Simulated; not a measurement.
# Na4Ag2Sb2, r2SCAN: a self-consistent calculation at fixed positions

Program: an electronic-structure code (development build), plane waves with its own PAW datasets. The cell is strained, with displaced atoms. It was generated, and needn't be a real material.

## Input

Lengths are in Å, energies in eV and positions fractional. Keys for the starting density, mixing and convergence are left out.

```yaml
crystal:
  lattice:
    - [4.721572, 4.012836, -0.023046]
    - [4.676824, -3.960223, -0.022707]
    - [0.028425, 0.000248, -5.799156]
  atoms:
    - { symbol: Na, position: [0.682563, 0.967829, 0.778445] }
    - { symbol: Na, position: [0.291418, 0.069158, 0.288375] }
    - { symbol: Na, position: [0.94858, 0.689364, 0.2549] }
    - { symbol: Na, position: [0.0296, 0.329777, 0.736561] }
    - { symbol: Ag, position: [0.474931, 0.426278, 0.986007] }
    - { symbol: Ag, position: [0.459681, 0.473087, 0.461831] }
    - { symbol: Sb, position: [0.241828, 0.762149, 0.773379] }
    - { symbol: Sb, position: [0.820917, 0.198397, 0.218922] }
kpoints:
  mp_grid: { grid: [3, 3, 3], shift: [0.0, 0.5, 0.5] }
magnetization:
  spin_polarized: false
scf:
  occupations: { method: fermi_dirac, width: 0.0341 }
  lower_state_search: "off"
hamiltonian:
  pseudopotentials: { kind: paw }
  xc: r2scan
basis:
  ecutwfc: 500
```

## Result

- Free energy: -34163.6151 eV per cell, -4270.4519 eV per atom (its zero depends on the PAW datasets)
- Energy extrapolated to zero smearing: -34163.6151 eV per cell
- Valence electrons: 104
- k-points at the start of the run: 14
- Spin: not polarised

Electrons near each atom are the smooth valence density's integral over a sphere (radii in Å: Na 1.40, Ag 1.40, Sb 1.40). The spheres may overlap, only waves up to 11 Å⁻¹ are summed, and the values aren't ionic charges.

| Atom | Electrons |
|---|---|
| Na 1 | 8.23 |
| Na 2 | 8.25 |
| Na 3 | 8.22 |
| Na 4 | 8.23 |
| Ag 5 | 18.12 |
| Ag 6 | 18.04 |
| Sb 7 | 13.18 |
| Sb 8 | 13.18 |

Long-wave Fourier components of the smooth valence density, as the integral over the cell of the density times exp(-iG·r), in electrons:

| h k l | d, Å | Re | Im |
|---|---|---|---|
| 1 0 0 | 6.114 | -16.8 | -7.57 |
| 0 1 0 | 6.046 | -18.5 | -11.2 |
| 0 0 1 | 5.799 | 3.41 | -2.36 |
| 1 1 0 | 4.699 | 32.0 | 14.4 |
| 1 0 1 | 4.221 | 10.0 | 1.68 |
| 0 1 1 | 4.198 | -10.8 | -3.85 |
| 1 0 -1 | 4.194 | -11.0 | 7.58 |
| 0 1 -1 | 4.172 | 14.6 | -2.91 |
| 1 -1 0 | 3.986 | 7.22 | 2.65 |
| 1 1 1 | 3.668 | 2.87 | 3.44 |
| 1 1 -1 | 3.633 | 3.62 | 6.40 |
| 1 -1 1 | 3.285 | -21.4 | -10.6 |
| 1 -1 -1 | 3.285 | 14.8 | 7.59 |
| 2 0 0 | 3.057 | 10.2 | 16.2 |

This state isn't known to be the ground state.
